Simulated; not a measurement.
# Pt9Mg9Nd9, PBE: a self-consistent calculation at fixed positions

Program: an electronic-structure code (development build), plane waves with its own PAW datasets. The cell is a slab in vacuum. It was generated, and needn't be a real material.

## Input

Lengths are in Å, energies in eV and positions fractional. Keys for the starting density, mixing and convergence are left out.

```yaml
crystal:
  lattice:
    - [7.461841, 0.0, 0.0]
    - [-3.842691, -6.312079, 0.0]
    - [0.0, 0.0, 27.45315581]
  atoms:
    - { symbol: Pt, position: [0.672957, 0.332038, 0.31645036] }
    - { symbol: Pt, position: [0.681183, 0.32304, 0.463849] }
    - { symbol: Pt, position: [0.686967, 0.299386, 0.61210267] }
    - { symbol: Pt, position: [0.336696, 0.664565, 0.30961832] }
    - { symbol: Pt, position: [0.360985, 0.651676, 0.46400393] }
    - { symbol: Pt, position: [0.353039, 0.626794, 0.60954906] }
    - { symbol: Mg, position: [0.00522, 0.243649, 0.31310812] }
    - { symbol: Mg, position: [0.020354, 0.227501, 0.46454991] }
    - { symbol: Mg, position: [0.011032, 0.198748, 0.61291507] }
    - { symbol: Mg, position: [0.750354, 0.766721, 0.31307697] }
    - { symbol: Mg, position: [0.774126, 0.732548, 0.46260867] }
    - { symbol: Mg, position: [0.793837, 0.721828, 0.61253551] }
    - { symbol: Mg, position: [0.249745, 0.997695, 0.31431975] }
    - { symbol: Mg, position: [0.238716, 0.965246, 0.4620004] }
    - { symbol: Mg, position: [0.273568, 0.97694, 0.61439067] }
    - { symbol: Pt, position: [0.010652, 0.983519, 0.38751614] }
    - { symbol: Pt, position: [0.022714, 0.98198, 0.54117953] }
    - { symbol: Pt, position: [0.034533, 0.959034, 0.68866506] }
    - { symbol: Nd, position: [0.003539, 0.575634, 0.3863873] }
    - { symbol: Nd, position: [0.011468, 0.562904, 0.53899974] }
    - { symbol: Nd, position: [0.029619, 0.540296, 0.68733866] }
    - { symbol: Nd, position: [0.413175, 0.410391, 0.38889664] }
    - { symbol: Nd, position: [0.417611, 0.374068, 0.53626741] }
    - { symbol: Nd, position: [0.44968, 0.370296, 0.69038168] }
    - { symbol: Nd, position: [0.594407, 0.981456, 0.38738661] }
    - { symbol: Nd, position: [0.609319, 0.993289, 0.54116805] }
    - { symbol: Nd, position: [0.619937, 0.96563, 0.68603521] }
kpoints:
  mp_grid: { grid: [3, 3, 1], shift: [0.5, 0.0, 0.0] }
magnetization:
  spin_polarized: false
scf:
  occupations: { method: methfessel_paxton, width: 0.0965 }
  lower_state_search: "off"
hamiltonian:
  pseudopotentials: { kind: paw }
  xc: pbe
efield:
  axis: 3
  dipole_correction: true
  amplitude: -0.204
basis:
  ecutwfc: 420
```

## Result

- Free energy: -195999.0428 eV per cell, -7259.2238 eV per atom (its zero depends on the PAW datasets)
- Energy extrapolated to zero smearing: -195999.0327 eV per cell
- Valence electrons: 378
- k-points at the start of the run: 5
- Spin: not polarised

Electrons near each atom are the smooth valence density's integral over a sphere (radii in Å: Pt 1.40, Mg 1.40, Nd 1.40). The spheres may overlap, only waves up to 11 Å⁻¹ are summed, and the values aren't ionic charges.

| Atom | Electrons |
|---|---|
| Pt 1 | 16.88 |
| Pt 2 | 17.01 |
| Pt 3 | 17.08 |
| Pt 4 | 16.87 |
| Pt 5 | 17.01 |
| Pt 6 | 16.98 |
| Mg 7 | 8.95 |
| Mg 8 | 9.11 |
| Mg 9 | 9.20 |
| Mg 10 | 8.97 |
| Mg 11 | 9.15 |
| Mg 12 | 9.15 |
| Mg 13 | 8.96 |
| Mg 14 | 9.12 |
| Mg 15 | 9.18 |
| Pt 16 | 17.08 |
| Pt 17 | 17.10 |
| Pt 18 | 16.91 |
| Nd 19 | 11.58 |
| Nd 20 | 11.59 |
| Nd 21 | 11.53 |
| Nd 22 | 11.57 |
| Nd 23 | 11.61 |
| Nd 24 | 11.52 |
| Nd 25 | 11.56 |
| Nd 26 | 11.60 |
| Nd 27 | 11.53 |

Long-wave Fourier components of the smooth valence density, as the integral over the cell of the density times exp(-iG·r), in electrons:

| h k l | d, Å | Re | Im |
|---|---|---|---|
| 0 0 1 | 27.453 | -265 | -1.85 |
| 0 0 2 | 13.727 | 42.0 | -0.15 |
| 0 0 3 | 9.151 | 80.7 | 5.72 |
| 0 0 4 | 6.863 | -42.0 | -7.10 |
| 1 -1 0 | 6.473 | 5.10 | -4.58 |
| 1 0 0 | 6.374 | 5.88 | -1.33 |
| 0 1 0 | 6.312 | 5.06 | 0.20 |
| 1 -1 1 | 6.301 | 1.10 | 9.34 |
| 1 -1 -1 | 6.301 | -9.77 | -3.04 |
| 1 0 1 | 6.208 | -3.96 | 8.45 |
| 1 0 -1 | 6.208 | -4.69 | -8.11 |
| 0 1 1 | 6.152 | -0.57 | 9.28 |
| 0 1 -1 | 6.152 | -5.78 | -7.65 |
| 1 -1 2 | 5.855 | 0.32 | -0.36 |

This state isn't known to be the ground state. Spin polarisation was switched off, and a magnetic state may lie much lower.
